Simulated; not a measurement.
# NaCrSe2, a composed functional: a self-consistent calculation at fixed positions

Program: an electronic-structure code (development build), plane waves with its own PAW datasets. The cell is disordered. It was generated, and needn't be a real material.

## Input

Lengths are in Å, energies in eV and positions fractional. Keys for the starting density, mixing and convergence are left out.

```yaml
crystal:
  lattice:
    - [4.539004, 0.447226, -0.327412]
    - [-0.529502, 4.395773, 0.004886]
    - [0.126461, 0.026185, 4.50489]
  atoms:
    - { symbol: Na, position: [0.924355, 0.831648, 0.849923] }
    - { symbol: Cr, position: [0.450151, 0.90795, 0.352736] }
    - { symbol: Se, position: [0.906871, 0.329713, 0.280992] }
    - { symbol: Se, position: [0.401442, 0.408178, 0.983798] }
kpoints:
  mp_grid: { grid: [4, 4, 4], shift: [0.5, 0.5, 0.5] }
magnetization:
  spin_polarized: false
scf:
  occupations: { method: fermi_dirac }
  lower_state_search: "off"
hamiltonian:
  pseudopotentials: { kind: paw }
  xc: { exchange: { rpbe: 0.72, b88: 0.28 }, correlation: pbe }
basis:
  ecutwfc: 420
```

## Result

- Free energy: -15822.3527 eV per cell, -3955.5882 eV per atom (its zero depends on the PAW datasets)
- Energy extrapolated to zero smearing: -15822.2092 eV per cell
- Valence electrons: 55
- k-points at the start of the run: 32
- Spin: not polarised

Electrons near each atom are the smooth valence density's integral over a sphere (radii in Å: Na 1.40, Cr 1.40, Se 1.40). The spheres may overlap, only waves up to 11 Å⁻¹ are summed, and the values aren't ionic charges.

| Atom | Electrons |
|---|---|
| Na 1 | 8.30 |
| Cr 2 | 12.79 |
| Se 3 | 14.90 |
| Se 4 | 14.91 |

Long-wave Fourier components of the smooth valence density, as the integral over the cell of the density times exp(-iG·r), in electrons:

| h k l | d, Å | Re | Im |
|---|---|---|---|
| 1 0 0 | 4.567 | -3.86 | -0.39 |
| 0 0 1 | 4.503 | 8.24 | -14.6 |
| 0 1 0 | 4.426 | -4.11 | -5.97 |
| 1 0 -1 | 3.278 | -3.87 | -6.35 |
| 1 -1 0 | 3.213 | -2.44 | 4.58 |
| 0 1 1 | 3.161 | -20.7 | -3.32 |
| 0 1 -1 | 3.152 | -1.62 | -4.26 |
| 1 1 0 | 3.145 | -0.78 | -1.47 |
| 1 0 1 | 3.139 | -0.04 | -1.97 |
| 1 -1 -1 | 2.656 | 10.5 | -24.4 |
| 1 1 -1 | 2.613 | 27.6 | 14.5 |
| 1 -1 1 | 2.577 | 28.1 | 16.3 |
| 1 1 1 | 2.545 | -13.8 | 22.2 |
| 2 0 0 | 2.284 | 15.9 | 25.7 |

This state isn't known to be the ground state. Spin polarisation was switched off, and a magnetic state may lie much lower.
